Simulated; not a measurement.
# Li4Co2Ge2S8, PBE: a self-consistent calculation at fixed positions

Program: an electronic-structure code (development build), plane waves with its own PAW datasets. The cell is a slab in vacuum. It was generated, and needn't be a real material.

## Input

Lengths are in Å, energies in eV and positions fractional. Keys for the starting density, mixing and convergence are left out.

```yaml
crystal:
  lattice:
    - [7.583593, 0.0, 0.0]
    - [0.229504, 5.805208, 0.0]
    - [0.0, 0.0, 17.329043]
  atoms:
    - { symbol: Li, position: [0.434446, 0.277555, 0.245913] }
    - { symbol: Li, position: [0.923547, 0.77277, 0.129916] }
    - { symbol: Li, position: [0.180608, 0.291288, 0.054522] }
    - { symbol: Li, position: [0.674835, 0.768572, 0.314272] }
    - { symbol: Co, position: [0.210377, 0.80659, 0.323789] }
    - { symbol: Co, position: [0.707406, 0.307365, 0.058412] }
    - { symbol: Ge, position: [0.935193, 0.317385, 0.258927] }
    - { symbol: Ge, position: [0.464647, 0.806225, 0.122961] }
    - { symbol: S, position: [0.203688, 0.424355, 0.299507] }
    - { symbol: S, position: [0.708668, 0.878745, 0.074876] }
    - { symbol: S, position: [0.926011, 0.915056, 0.262201] }
    - { symbol: S, position: [0.451483, 0.408295, 0.116253] }
    - { symbol: S, position: [0.933621, 0.424566, 0.139495] }
    - { symbol: S, position: [0.433672, 0.876646, 0.247885] }
    - { symbol: S, position: [0.66517, 0.445629, 0.322731] }
    - { symbol: S, position: [0.182145, 0.933149, 0.058289] }
kpoints:
  mp_grid: { grid: [3, 3, 1], shift: [0.0, 0.5, 0.0] }
magnetization:
  spin_polarized: false
scf:
  occupations: { method: fermi_dirac }
  lower_state_search: "off"
hamiltonian:
  pseudopotentials: { kind: paw }
  xc: pbe
basis:
  ecutwfc: 420
```

## Result

- Free energy: -26880.6567 eV per cell, -1680.0410 eV per atom (its zero depends on the PAW datasets)
- Energy extrapolated to zero smearing: -26880.3970 eV per cell
- Valence electrons: 122
- k-points at the start of the run: 5
- Spin: not polarised

Electrons near each atom are the smooth valence density's integral over a sphere (radii in Å: Li 1.40, Co 1.39, Ge 1.40, S 1.32). The spheres may overlap, only waves up to 11 Å⁻¹ are summed, and the values aren't ionic charges.

| Atom | Electrons |
|---|---|
| Li 1 | 3.25 |
| Li 2 | 3.76 |
| Li 3 | 3.01 |
| Li 4 | 3.66 |
| Co 5 | 16.39 |
| Co 6 | 16.28 |
| Ge 7 | 13.14 |
| Ge 8 | 13.25 |
| S 9 | 5.36 |
| S 10 | 5.49 |
| S 11 | 5.29 |
| S 12 | 5.37 |
| S 13 | 5.49 |
| S 14 | 5.48 |
| S 15 | 5.33 |
| S 16 | 5.24 |

Long-wave Fourier components of the smooth valence density, as its integral over the cell times exp(-iG·r), in electrons:

| h k l | d, Å | Re | Im |
|---|---|---|---|
| 0 0 1 | 17.329 | 35.0 | -88.9 |
| 0 0 2 | 8.665 | -24.9 | -22.9 |
| 1 0 0 | 7.578 | -1.88 | 2.91 |
| 1 0 1 | 6.943 | -15.0 | 12.8 |
| 1 0 -1 | 6.943 | -8.49 | 18.9 |
| 0 1 0 | 5.805 | -2.96 | 3.00 |
| 0 0 3 | 5.776 | 22.7 | -10.3 |
| 1 0 2 | 5.704 | 3.77 | 27.4 |
| 1 0 -2 | 5.704 | -30.0 | -2.24 |
| 0 1 1 | 5.505 | 6.48 | -6.74 |
| 0 1 -1 | 5.505 | -6.11 | -12.4 |
| 0 1 2 | 4.823 | -5.97 | -8.07 |
| 0 1 -2 | 4.823 | 9.51 | -8.75 |
| 1 1 0 | 4.699 | 22.8 | -23.5 |

This state isn't known to be the ground state.
